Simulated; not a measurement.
# Na2C4Ag2N4, a composed functional: a self-consistent calculation at fixed positions

Program: an electronic-structure code (development build), plane waves with its own PAW datasets. The cell matches entry 2020359 of the Crystallography Open Database, at 1.045 times its volume per atom.

## Input

Lengths are in Å, energies in eV and positions fractional. Keys for the starting density, mixing and convergence are left out.

```yaml
crystal:
  lattice:
    - [0.0, 3.764811, 0.0]
    - [3.334547, -1.882406, 0.0]
    - [0.629657, 0.0, -17.591005]
  atoms:
    - { symbol: Na, position: [0.9611, 0.0, 0.25] }
    - { symbol: Na, position: [0.0389, 0.0, 0.75] }
    - { symbol: C, position: [0.8008, 0.3862, 0.8911] }
    - { symbol: C, position: [0.4146, 0.6138, 0.6089] }
    - { symbol: C, position: [0.1992, 0.6138, 0.1089] }
    - { symbol: C, position: [0.5854, 0.3862, 0.3911] }
    - { symbol: Ag, position: [0.5, 0.5, 0.5] }
    - { symbol: Ag, position: [0.0, 0.5, 0.0] }
    - { symbol: "N", position: [0.693, 0.3216, 0.8282] }
    - { symbol: "N", position: [0.3714, 0.6784, 0.6718] }
    - { symbol: "N", position: [0.307, 0.6784, 0.1718] }
    - { symbol: "N", position: [0.6286, 0.3216, 0.3282] }
kpoints:
  mp_grid: { grid: [6, 5, 1], shift: [0.5, 0.5, 0.0] }
magnetization:
  spin_polarized: false
scf:
  occupations: { method: fermi_dirac }
  lower_state_search: "off"
hamiltonian:
  pseudopotentials: { kind: paw }
  xc: { exchange: { slater: 0.79, b88: 0.21 }, correlation: lyp }
basis:
  ecutwfc: 420
```

## Result

- Free energy: -20262.4182 eV per cell, -1688.5348 eV per atom (its zero depends on the PAW datasets)
- Energy extrapolated to zero smearing: -20262.4182 eV per cell
- Valence electrons: 92
- k-points at the start of the run: 15
- Spin: not polarised

Electrons near each atom are the smooth valence density's integral over a sphere (radii in Å: Na 1.40, C 1.06, Ag 1.40, N 1.02). The spheres may overlap, only waves up to 11 Å⁻¹ are summed, and the values aren't ionic charges.

| Atom | Electrons |
|---|---|
| Na 1 | 8.24 |
| Na 2 | 8.24 |
| C 3 | 4.55 |
| C 4 | 4.55 |
| C 5 | 4.55 |
| C 6 | 4.55 |
| Ag 7 | 18.19 |
| Ag 8 | 18.19 |
| N 9 | 5.26 |
| N 10 | 5.26 |
| N 11 | 5.26 |
| N 12 | 5.26 |

Long-wave Fourier components of the smooth valence density, as its integral over the cell times exp(-iG·r), in electrons:

| h k l | d, Å | Re | Im |
|---|---|---|---|
| 0 0 2 | 8.796 | 11.2 | 0.00 |
| 0 0 4 | 4.398 | 28.5 | 0.00 |
| 0 1 0 | 3.332 | -27.0 | 0.00 |
| 1 -1 0 | 3.278 | 3.11 | 0.00 |
| 1 0 0 | 3.278 | 3.11 | 0.00 |
| 1 -1 -1 | 3.233 | -32.7 | 0.00 |
| 1 0 1 | 3.233 | 32.7 | 0.00 |
| 1 -1 1 | 3.212 | -31.2 | 0.00 |
| 1 0 -1 | 3.212 | 31.2 | 0.00 |
| 0 1 2 | 3.154 | -21.2 | 0.00 |
| 1 0 2 | 3.089 | -25.6 | 0.00 |
| 1 -1 -2 | 3.089 | -25.6 | 0.00 |
| 0 1 -2 | 3.080 | -53.3 | 0.00 |
| 1 -1 2 | 3.054 | 6.43 | 0.00 |

This state isn't known to be the ground state.
